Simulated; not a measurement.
# Li6P2O8, PBE: a self-consistent calculation at fixed positions

Program: an electronic-structure code (development build), plane waves with its own PAW datasets. The cell is strained, with displaced atoms. It was generated, and needn't be a real material.

## Input

Lengths are in Å, energies in eV and positions fractional. Keys for the starting density, mixing and convergence are left out.

```yaml
crystal:
  lattice:
    - [6.197789, 0.010862, 0.011223]
    - [0.009306, 5.271813, 0.017693]
    - [0.008911, 0.016397, 4.885094]
  atoms:
    - { symbol: Li, position: [0.27513, 0.360859, 0.977044] }
    - { symbol: Li, position: [0.268771, 0.663881, 0.464054] }
    - { symbol: Li, position: [0.773637, 0.314421, 0.940334] }
    - { symbol: Li, position: [0.746259, 0.684214, 0.462942] }
    - { symbol: Li, position: [0.528834, 0.839337, 0.981762] }
    - { symbol: Li, position: [0.988752, 0.144905, 0.527268] }
    - { symbol: P, position: [0.01313, 0.840196, 0.994506] }
    - { symbol: P, position: [0.495133, 0.207726, 0.480194] }
    - { symbol: O, position: [0.213251, 0.708114, 0.927058] }
    - { symbol: O, position: [0.300122, 0.304471, 0.382279] }
    - { symbol: O, position: [0.788766, 0.681791, 0.894956] }
    - { symbol: O, position: [0.710341, 0.275669, 0.416369] }
    - { symbol: O, position: [0.009541, 0.099276, 0.845203] }
    - { symbol: O, position: [0.515527, 0.908117, 0.386372] }
    - { symbol: O, position: [0.498778, 0.173865, 0.830646] }
    - { symbol: O, position: [0.984547, 0.817631, 0.323758] }
kpoints:
  mp_grid: { grid: [3, 4, 4], shift: [0.0, 0.0, 0.0] }
magnetization:
  spin_polarized: false
scf:
  occupations: { method: fermi_dirac }
  lower_state_search: "off"
hamiltonian:
  pseudopotentials: { kind: paw }
  xc: pbe
basis:
  ecutwfc: 420
```

## Result

- Free energy: -7293.6498 eV per cell, -455.8531 eV per atom (its zero depends on the PAW datasets)
- Energy extrapolated to zero smearing: -7293.6498 eV per cell
- Valence electrons: 76
- k-points at the start of the run: 26
- Spin: not polarised

Electrons near each atom are the smooth valence density's integral over a sphere (radii in Å: Li 1.40, P 1.39, O 0.95). The spheres may overlap, only waves up to 11 Å⁻¹ are summed, and the values aren't ionic charges.

| Atom | Electrons |
|---|---|
| Li 1 | 3.71 |
| Li 2 | 3.22 |
| Li 3 | 3.55 |
| Li 4 | 3.83 |
| Li 5 | 3.68 |
| Li 6 | 4.57 |
| P 7 | 9.16 |
| P 8 | 10.13 |
| O 9 | 6.00 |
| O 10 | 6.07 |
| O 11 | 5.78 |
| O 12 | 6.04 |
| O 13 | 5.96 |
| O 14 | 5.84 |
| O 15 | 5.79 |
| O 16 | 5.86 |

Long-wave Fourier components of the smooth valence density, as its integral over the cell times exp(-iG·r), in electrons:

| h k l | d, Å | Re | Im |
|---|---|---|---|
| 1 0 0 | 6.198 | -0.97 | 1.18 |
| 0 1 0 | 5.272 | 8.42 | -0.32 |
| 0 0 1 | 4.885 | -0.40 | 0.73 |
| 1 1 0 | 4.022 | 0.23 | 10.7 |
| 1 -1 0 | 4.009 | 0.80 | -8.01 |
| 1 0 1 | 3.843 | 5.91 | 0.03 |
| 1 0 -1 | 3.830 | 8.11 | -4.22 |
| 0 1 1 | 3.595 | 1.78 | 8.71 |
| 0 1 -1 | 3.571 | -4.68 | 7.22 |
| 1 1 1 | 3.117 | 5.08 | 1.32 |
| 1 -1 -1 | 3.103 | 0.59 | -1.84 |
| 2 0 0 | 3.099 | 1.64 | 1.08 |
| 1 -1 1 | 3.095 | 1.13 | -0.66 |
| 1 1 -1 | 3.094 | -2.42 | -3.07 |

This state isn't known to be the ground state.
